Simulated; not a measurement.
# Cs4Hg4Cl12, a composed functional: a self-consistent calculation at fixed positions

Program: an electronic-structure code (development build), plane waves with its own PAW datasets. The cell is strained, with displaced atoms. It was generated, and needn't be a real material.

## Input

Lengths are in Å, energies in eV and positions fractional. Keys for the starting density, mixing and convergence are left out.

```yaml
crystal:
  lattice:
    - [5.369499, 5.327601, -5.337012]
    - [-5.401362, 5.425707, 5.403255]
    - [5.346679, 0.017191, 5.331383]
  atoms:
    - { symbol: Cs, position: [0.011942, 0.993746, 0.995944] }
    - { symbol: Cs, position: [0.511999, 0.483683, 0.976914] }
    - { symbol: Cs, position: [0.742116, 0.239661, 0.518035] }
    - { symbol: Cs, position: [0.249778, 0.752848, 0.509646] }
    - { symbol: Hg, position: [0.261041, 0.25215, 0.501488] }
    - { symbol: Hg, position: [0.744702, 0.735424, 0.504826] }
    - { symbol: Hg, position: [0.503402, 0.98504, 0.004423] }
    - { symbol: Hg, position: [0.004625, 0.490534, 0.008395] }
    - { symbol: Cl, position: [0.368861, 0.130159, 0.746621] }
    - { symbol: Cl, position: [0.863878, 0.593341, 0.750343] }
    - { symbol: Cl, position: [0.125977, 0.369117, 0.254213] }
    - { symbol: Cl, position: [0.604553, 0.887454, 0.287038] }
    - { symbol: Cl, position: [0.986642, 0.004581, 0.480619] }
    - { symbol: Cl, position: [0.489826, 0.496412, 0.506907] }
    - { symbol: Cl, position: [0.753506, 0.256687, 0.030072] }
    - { symbol: Cl, position: [0.245364, 0.750614, 0.991576] }
    - { symbol: Cl, position: [0.38538, 0.136939, 0.239535] }
    - { symbol: Cl, position: [0.885122, 0.637954, 0.247851] }
    - { symbol: Cl, position: [0.123324, 0.361954, 0.736855] }
    - { symbol: Cl, position: [0.6329, 0.870619, 0.740628] }
kpoints:
  mp_grid: { grid: [2, 2, 3], shift: [0.5, 0.5, 0.0] }
magnetization:
  spin_polarized: false
scf:
  occupations: { method: fermi_dirac }
  lower_state_search: "off"
hamiltonian:
  pseudopotentials: { kind: paw }
  xc:
    exchange: { pbe: { weight: 1.0, kappa: 0.953, mu: 0.1065 } }
    correlation: lda
basis:
  ecutwfc: 420
```

## Result

- Free energy: -90250.7851 eV per cell, -4512.5393 eV per atom (its zero depends on the PAW datasets)
- Energy extrapolated to zero smearing: -90250.7621 eV per cell
- Valence electrons: 200
- k-points at the start of the run: 6
- Spin: not polarised

Electrons near each atom are the smooth valence density's integral over a sphere (radii in Å: Cs 1.40, Hg 1.40, Cl 1.28). The spheres may overlap, only waves up to 11 Å⁻¹ are summed, and the values aren't ionic charges.

| Atom | Electrons |
|---|---|
| Cs 1 | 6.68 |
| Cs 2 | 6.69 |
| Cs 3 | 6.69 |
| Cs 4 | 6.69 |
| Hg 5 | 18.46 |
| Hg 6 | 18.40 |
| Hg 7 | 18.38 |
| Hg 8 | 18.40 |
| Cl 9 | 6.21 |
| Cl 10 | 6.19 |
| Cl 11 | 6.19 |
| Cl 12 | 6.19 |
| Cl 13 | 6.17 |
| Cl 14 | 6.22 |
| Cl 15 | 6.19 |
| Cl 16 | 6.19 |
| Cl 17 | 6.19 |
| Cl 18 | 6.18 |
| Cl 19 | 6.20 |
| Cl 20 | 6.19 |

Long-wave Fourier components of the smooth valence density, as its integral over the cell times exp(-iG·r), in electrons:

| h k l | d, Å | Re | Im |
|---|---|---|---|
| 0 1 0 | 8.834 | -1.73 | -2.18 |
| 1 0 0 | 8.727 | -2.37 | -0.22 |
| 1 -1 0 | 7.605 | -0.34 | 0.01 |
| 0 0 1 | 7.550 | -2.30 | 0.53 |
| 0 1 1 | 5.745 | -0.30 | -2.44 |
| 0 1 -1 | 5.734 | 1.05 | 2.14 |
| 1 0 1 | 5.725 | 2.82 | -2.78 |
| 1 0 -1 | 5.695 | 3.43 | 0.61 |
| 1 1 0 | 5.376 | -65.4 | -2.11 |
| 1 -1 1 | 5.366 | -65.3 | 3.39 |
| 1 -1 -1 | 5.350 | -65.6 | -3.74 |
| 1 -2 0 | 4.609 | -1.85 | 5.23 |
| 2 -1 0 | 4.563 | -1.00 | -0.94 |
| 0 2 0 | 4.417 | -0.82 | 4.12 |

This state isn't known to be the ground state.
